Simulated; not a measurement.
# Sr4Co2O4Br4, PBE: a self-consistent calculation at fixed positions

Program: an electronic-structure code (development build), plane waves with its own PAW datasets. The cell is a known structure type with other elements put in, at an estimated volume. It was generated, and needn't be a real material.

## Input

Lengths are in Å, energies in eV and positions fractional. Keys for the starting density, mixing and convergence are left out.

```yaml
crystal:
  lattice:
    - [3.97761413, 3.97761413, 0.0]
    - [-3.97761413, 3.97761413, 0.0]
    - [1.98880707, 1.98880707, -8.53926235]
  atoms:
    - { symbol: Sr, position: [0.395, 0.0, 0.21] }
    - { symbol: Sr, position: [0.895, 0.5, 0.21] }
    - { symbol: Sr, position: [0.105, 0.5, 0.79] }
    - { symbol: Sr, position: [0.605, 0.0, 0.79] }
    - { symbol: Co, position: [0.0, 0.0, 0.0] }
    - { symbol: Co, position: [0.5, 0.5, 0.0] }
    - { symbol: O, position: [0.25, 0.25, 0.0] }
    - { symbol: O, position: [0.75, 0.75, 0.0] }
    - { symbol: O, position: [0.25, 0.75, 0.0] }
    - { symbol: O, position: [0.75, 0.25, 0.0] }
    - { symbol: Br, position: [0.147, 0.0, 0.706] }
    - { symbol: Br, position: [0.647, 0.5, 0.706] }
    - { symbol: Br, position: [0.353, 0.5, 0.294] }
    - { symbol: Br, position: [0.853, 0.0, 0.294] }
kpoints:
  mp_grid: { grid: [4, 3, 2], shift: [0.0, 0.0, 0.0] }
magnetization:
  spin_polarized: false
scf:
  occupations: { method: gaussian, width: 0.0221 }
hamiltonian:
  pseudopotentials: { kind: paw }
  xc: pbe
basis:
  ecutwfc: 420
```

## Result

- Free energy: -37844.3407 eV per cell, -2703.1672 eV per atom (its zero depends on the PAW datasets)
- Energy extrapolated to zero smearing: -37844.3380 eV per cell
- Valence electrons: 126
- k-points at the start of the run: 12
- Spin: not polarised

Electrons near each atom are the smooth valence density's integral over a sphere (radii in Å: Sr 1.40, Co 1.39, O 0.95, Br 1.40). The spheres may overlap, only waves up to 11 Å⁻¹ are summed, and the values aren't ionic charges.

| Atom | Electrons |
|---|---|
| Sr 1 | 8.14 |
| Sr 2 | 8.14 |
| Sr 3 | 8.14 |
| Sr 4 | 8.14 |
| Co 5 | 17.06 |
| Co 6 | 17.06 |
| O 7 | 5.65 |
| O 8 | 5.65 |
| O 9 | 5.65 |
| O 10 | 5.65 |
| Br 11 | 6.27 |
| Br 12 | 6.27 |
| Br 13 | 6.27 |
| Br 14 | 6.27 |

Long-wave Fourier components of the smooth valence density, as its integral over the cell times exp(-iG·r), in electrons:

| h k l | d, Å | Re | Im |
|---|---|---|---|
| 0 0 1 | 8.539 | 58.1 | 0.00 |
| 0 0 2 | 4.270 | 12.0 | 0.00 |
| 1 1 0 | 3.874 | 18.9 | 0.00 |
| 1 1 1 | 3.874 | 18.9 | 0.00 |
| 1 -1 0 | 3.874 | 18.9 | 0.00 |
| 1 -1 1 | 3.874 | 18.9 | 0.00 |
| 1 1 2 | 3.261 | 21.6 | 0.00 |
| 1 1 -1 | 3.261 | 21.6 | 0.00 |
| 1 -1 2 | 3.261 | 21.6 | 0.00 |
| 1 -1 -1 | 3.261 | 21.6 | 0.00 |
| 0 0 3 | 2.846 | 37.4 | 0.00 |
| 2 0 1 | 2.813 | 34.2 | 0.00 |
| 0 2 0 | 2.813 | 34.2 | 0.00 |
| 2 0 0 | 2.671 | 8.50 | 0.00 |

This state isn't known to be the ground state.
